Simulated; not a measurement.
# PdS2Cr, r2SCAN +U: a self-consistent calculation at fixed positions

Program: an electronic-structure code (development build), plane waves with its own PAW datasets. The cell is a known structure type with other elements put in, then strained and with its atoms displaced. It was generated, and needn't be a real material.

## Input

Lengths are in Å, energies in eV and positions fractional. Keys for the starting density, mixing and convergence are left out.

```yaml
crystal:
  lattice:
    - [1.645607, 2.849823, -0.005559]
    - [-1.691679, 2.876422, -0.038876]
    - [0.080712, -1.959071, 6.442494]
  atoms:
    - { symbol: Pd, position: [0.080607, 0.926966, 0.01209] }
    - { symbol: S, position: [0.150942, 0.136431, 0.421534] }
    - { symbol: S, position: [0.269763, 0.24543, 0.762957] }
    - { symbol: Cr, position: [0.828658, 0.875628, 0.569617] }
kpoints:
  mp_grid: { grid: [6, 6, 3], shift: [0.0, 0.5, 0.0] }
magnetization:
  spin_polarized: true
scf:
  occupations: { method: gaussian, width: 0.0667 }
hamiltonian:
  pseudopotentials: { kind: paw }
  xc: r2scan
  hubbard:
    projectors: all-electron-ortho-atomic
    sites:
      - { species: Cr, l: d, u_eff: 5.81 }
      - { species: Pd, l: d, u_eff: 1.5 }
basis:
  ecutwfc: 500
```

## Result

- Free energy: -12175.3165 eV per cell, -3043.8291 eV per atom (its zero depends on the PAW datasets)
- Energy extrapolated to zero smearing: -12175.3156 eV per cell
- Valence electrons: 44
- k-points at the start of the run: 54
- Spin: collinear
- Total spin moment of the cell: about 3.4 μB

Electrons near each atom are the smooth valence density's integral over a sphere (radii in Å: Pd 1.40, S 1.32, Cr 1.40). The spheres may overlap, only waves up to 11 Å⁻¹ are summed, and the values aren't ionic charges. The spin moments are the program's own, from other spheres that don't overlap.

| Atom | Electrons | Spin moment, μB |
|---|---|---|
| Pd 1 | 17.29 | 0.05 |
| S 2 | 5.99 | -0.12 |
| S 3 | 5.92 | -0.12 |
| Cr 4 | 14.54 | 2.90 |

Long-wave Fourier components of the smooth valence density, as its integral over the cell times exp(-iG·r), in electrons:

| h k l | d, Å | Re | Im |
|---|---|---|---|
| 0 0 1 | 6.426 | 0.80 | 6.68 |
| 0 0 2 | 3.213 | 17.2 | -6.51 |
| 0 1 0 | 2.860 | 18.3 | 7.25 |
| 1 1 -1 | 2.838 | 18.8 | -2.39 |
| 1 0 0 | 2.836 | 15.2 | -1.62 |
| 0 1 -1 | 2.799 | 3.56 | -0.83 |
| 1 0 -1 | 2.737 | 6.86 | -11.1 |
| 1 1 0 | 2.733 | 5.57 | 6.07 |
| 1 1 -2 | 2.478 | 2.29 | 3.72 |
| 1 0 1 | 2.472 | 1.72 | -9.82 |
| 0 1 1 | 2.459 | 1.42 | 1.54 |
| 0 1 -2 | 2.348 | 6.32 | 13.2 |
| 1 0 -2 | 2.288 | 5.07 | 4.02 |
| 1 1 1 | 2.282 | 7.25 | -8.66 |

This state isn't known to be the ground state.
